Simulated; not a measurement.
# N2V2, LDA: a self-consistent calculation at fixed positions

Program: an electronic-structure code (development build), plane waves with its own PAW datasets. The cell is a known structure type with other elements put in, at an estimated volume. It was generated, and needn't be a real material.

## Input

Lengths are in Å, energies in eV and positions fractional. Keys for the starting density, mixing and convergence are left out.

```yaml
crystal:
  lattice:
    - [1.575251, 2.728412, 0.0]
    - [-1.575251, 2.728412, 0.0]
    - [0.0, 0.0, 5.056437]
  atoms:
    - { symbol: "N", position: [0.6667, 0.6666, 0.381] }
    - { symbol: "N", position: [0.3334, 0.3333, 0.881] }
    - { symbol: V, position: [0.6667, 0.6666, 0.0] }
    - { symbol: V, position: [0.3334, 0.3333, 0.5] }
kpoints:
  mp_grid: { grid: [7, 7, 4], shift: [0.0, 0.0, 0.5] }
magnetization:
  spin_polarized: false
scf:
  occupations: { method: gaussian, width: 0.29 }
hamiltonian:
  pseudopotentials: { kind: paw }
  xc: lda
basis:
  ecutwfc: 420
```

## Result

- Free energy: -6472.3253 eV per cell, -1618.0813 eV per atom (its zero depends on the PAW datasets)
- Energy extrapolated to zero smearing: -6472.2499 eV per cell
- Valence electrons: 36
- k-points at the start of the run: 32
- Spin: not polarised

Electrons near each atom are the smooth valence density's integral over a sphere (radii in Å: N 1.02, V 1.40). The spheres may overlap, only waves up to 11 Å⁻¹ are summed, and the values aren't ionic charges.

| Atom | Electrons |
|---|---|
| N 1 | 5.09 |
| N 2 | 5.09 |
| V 3 | 13.16 |
| V 4 | 13.16 |

Long-wave Fourier components of the smooth valence density, as its integral over the cell times exp(-iG·r), in electrons:

| h k l | d, Å | Re | Im |
|---|---|---|---|
| 0 1 0 | 2.728 | -10.9 | 0.00 |
| 1 0 0 | 2.728 | -10.9 | 0.00 |
| 1 1 0 | 2.728 | -10.9 | 0.00 |
| 0 0 2 | 2.528 | 15.0 | 5.82 |
| 0 1 1 | 2.401 | 3.24 | 8.52 |
| 0 1 -1 | 2.401 | -3.24 | 8.51 |
| 1 0 1 | 2.401 | 3.24 | 8.51 |
| 1 0 -1 | 2.401 | -3.24 | 8.52 |
| 1 1 1 | 2.401 | -3.24 | -8.52 |
| 1 1 -1 | 2.401 | 3.24 | -8.52 |
| 0 1 2 | 1.855 | -5.35 | -1.77 |
| 0 1 -2 | 1.855 | -5.35 | 1.77 |
| 1 0 2 | 1.855 | -5.35 | -1.77 |
| 1 0 -2 | 1.855 | -5.35 | 1.77 |

This state isn't known to be the ground state.
